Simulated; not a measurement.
# F6CrBi, a composed functional: a self-consistent calculation at fixed positions

Program: an electronic-structure code (development build), plane waves with its own PAW datasets. The cell is a known structure type with other elements put in, at an estimated volume. It was generated, and needn't be a real material.

## Input

Lengths are in Å, energies in eV and positions fractional. Keys for the starting density, mixing and convergence are left out.

```yaml
crystal:
  lattice:
    - [5.158629, 0.0, 0.0]
    - [-2.579314, 4.467505, 0.0]
    - [0.0, -2.978334, 4.783401]
  atoms:
    - { symbol: F, position: [0.2385, 0.857, 0.7855] }
    - { symbol: F, position: [0.9285, 0.167, 0.7855] }
    - { symbol: F, position: [0.6185, 0.547, 0.7855] }
    - { symbol: F, position: [0.7615, 0.143, 0.2145] }
    - { symbol: F, position: [0.0715, 0.833, 0.2145] }
    - { symbol: F, position: [0.3815, 0.453, 0.2145] }
    - { symbol: Cr, position: [0.0, 0.0, 0.0] }
    - { symbol: Bi, position: [0.5, 0.0, 0.5] }
kpoints:
  mp_grid: { grid: [4, 5, 4], shift: [0.5, 0.0, 0.5] }
magnetization:
  spin_polarized: false
scf:
  occupations: { method: fermi_dirac }
  lower_state_search: "off"
hamiltonian:
  pseudopotentials: { kind: paw }
  xc: { exchange: rpw86, correlation: lda }
basis:
  ecutwfc: 420
```

## Result

- Free energy: -20956.4659 eV per cell, -2619.5582 eV per atom (its zero depends on the PAW datasets)
- Energy extrapolated to zero smearing: -20956.2683 eV per cell
- Valence electrons: 71
- k-points at the start of the run: 40
- Spin: not polarised

Electrons near each atom are the smooth valence density's integral over a sphere (radii in Å: F 0.96, Cr 1.40, Bi 1.40). The spheres may overlap, only waves up to 11 Å⁻¹ are summed, and the values aren't ionic charges.

| Atom | Electrons |
|---|---|
| F 1 | 6.75 |
| F 2 | 6.75 |
| F 3 | 6.75 |
| F 4 | 6.75 |
| F 5 | 6.75 |
| F 6 | 6.75 |
| Cr 7 | 14.38 |
| Bi 8 | 12.55 |

Long-wave Fourier components of the smooth valence density, as its integral over the cell times exp(-iG·r), in electrons:

| h k l | d, Å | Re | Im |
|---|---|---|---|
| 0 0 1 | 4.783 | 9.06 | 0.00 |
| 1 0 0 | 4.266 | 3.68 | 0.00 |
| 0 1 -1 | 4.266 | 3.68 | 0.00 |
| 1 -1 0 | 4.266 | 3.68 | 0.00 |
| 0 1 0 | 3.792 | 21.8 | 0.00 |
| 1 0 -1 | 3.792 | 21.8 | 0.00 |
| 1 -1 1 | 3.792 | 21.8 | 0.00 |
| 1 0 1 | 2.797 | 15.5 | 0.00 |
| 1 -1 -1 | 2.797 | 15.5 | 0.00 |
| 0 1 -2 | 2.797 | 15.5 | 0.00 |
| 1 1 -1 | 2.579 | 0.33 | 0.00 |
| 2 -1 0 | 2.579 | 0.33 | 0.00 |
| 1 -2 1 | 2.579 | 0.33 | 0.00 |
| 0 1 1 | 2.415 | 0.21 | 0.00 |

This state isn't known to be the ground state.
